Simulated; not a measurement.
# O6Ba2Sb2, r2SCAN: a self-consistent calculation at fixed positions

Program: an electronic-structure code (development build), plane waves with its own PAW datasets. The cell is a known structure type with other elements put in, at an estimated volume, with no exact symmetry. It was generated, and needn't be a real material.

## Input

Lengths are in Å, energies in eV and positions fractional. Keys for the starting density, mixing and convergence are left out.

```yaml
crystal:
  lattice:
    - [4.53746351, 0.01359915, -0.01881842]
    - [0.01744498, 5.75606674, -0.01929236]
    - [-1.99207112, -0.02801091, 6.74506428]
  atoms:
    - { symbol: O, position: [0.178806, 0.020022, 0.323414] }
    - { symbol: O, position: [0.806859, 0.507314, 0.688175] }
    - { symbol: O, position: [0.788892, 0.981818, 0.683437] }
    - { symbol: O, position: [0.171639, 0.480171, 0.335219] }
    - { symbol: O, position: [0.657985, 0.239935, 0.10159] }
    - { symbol: O, position: [0.378727, 0.74342, 0.891392] }
    - { symbol: Ba, position: [0.306511, 0.235181, 0.699121] }
    - { symbol: Ba, position: [0.658312, 0.769074, 0.298117] }
    - { symbol: Sb, position: [0.088311, 0.251018, 0.147937] }
    - { symbol: Sb, position: [0.927045, 0.771823, 0.847836] }
kpoints:
  mp_grid: { grid: [4, 3, 3], shift: [0.5, 0.5, 0.0] }
magnetization:
  spin_polarized: false
scf:
  occupations: { method: gaussian, width: 0.0229 }
  lower_state_search: "off"
hamiltonian:
  pseudopotentials: { kind: paw }
  xc: r2scan
basis:
  ecutwfc: 500
```

## Result

- Free energy: -28341.0004 eV per cell, -2834.1000 eV per atom (its zero depends on the PAW datasets)
- Energy extrapolated to zero smearing: -28341.0001 eV per cell
- Valence electrons: 86
- k-points at the start of the run: 18
- Spin: not polarised

Electrons near each atom are the smooth valence density's integral over a sphere (radii in Å: O 0.95, Ba 1.40, Sb 1.40). The spheres may overlap, only waves up to 11 Å⁻¹ are summed, and the values aren't ionic charges.

| Atom | Electrons |
|---|---|
| O 1 | 5.83 |
| O 2 | 5.72 |
| O 3 | 5.95 |
| O 4 | 5.76 |
| O 5 | 5.68 |
| O 6 | 5.62 |
| Ba 7 | 7.36 |
| Ba 8 | 7.35 |
| Sb 9 | 14.20 |
| Sb 10 | 14.32 |

Long-wave Fourier components of the smooth valence density, as its integral over the cell times exp(-iG·r), in electrons:

| h k l | d, Å | Re | Im |
|---|---|---|---|
| 0 0 1 | 6.737 | 9.59 | 0.85 |
| 0 1 0 | 5.756 | 3.15 | -0.66 |
| 0 1 -1 | 4.390 | 16.2 | -0.53 |
| 0 1 1 | 4.362 | -14.6 | 0.45 |
| 1 0 0 | 4.346 | 15.4 | -0.07 |
| 1 0 -1 | 4.250 | 15.8 | 1.31 |
| 1 1 0 | 3.475 | -11.5 | -0.57 |
| 1 -1 0 | 3.462 | 11.3 | 2.81 |
| 1 1 -1 | 3.432 | 18.7 | -0.95 |
| 1 -1 -1 | 3.406 | -16.4 | -0.35 |
| 0 0 2 | 3.368 | -22.2 | 0.98 |
| 1 0 1 | 3.252 | -9.37 | 0.15 |
| 1 0 -2 | 3.134 | -16.0 | -1.56 |
| 0 1 -2 | 2.916 | 25.8 | -0.92 |

This state isn't known to be the ground state.
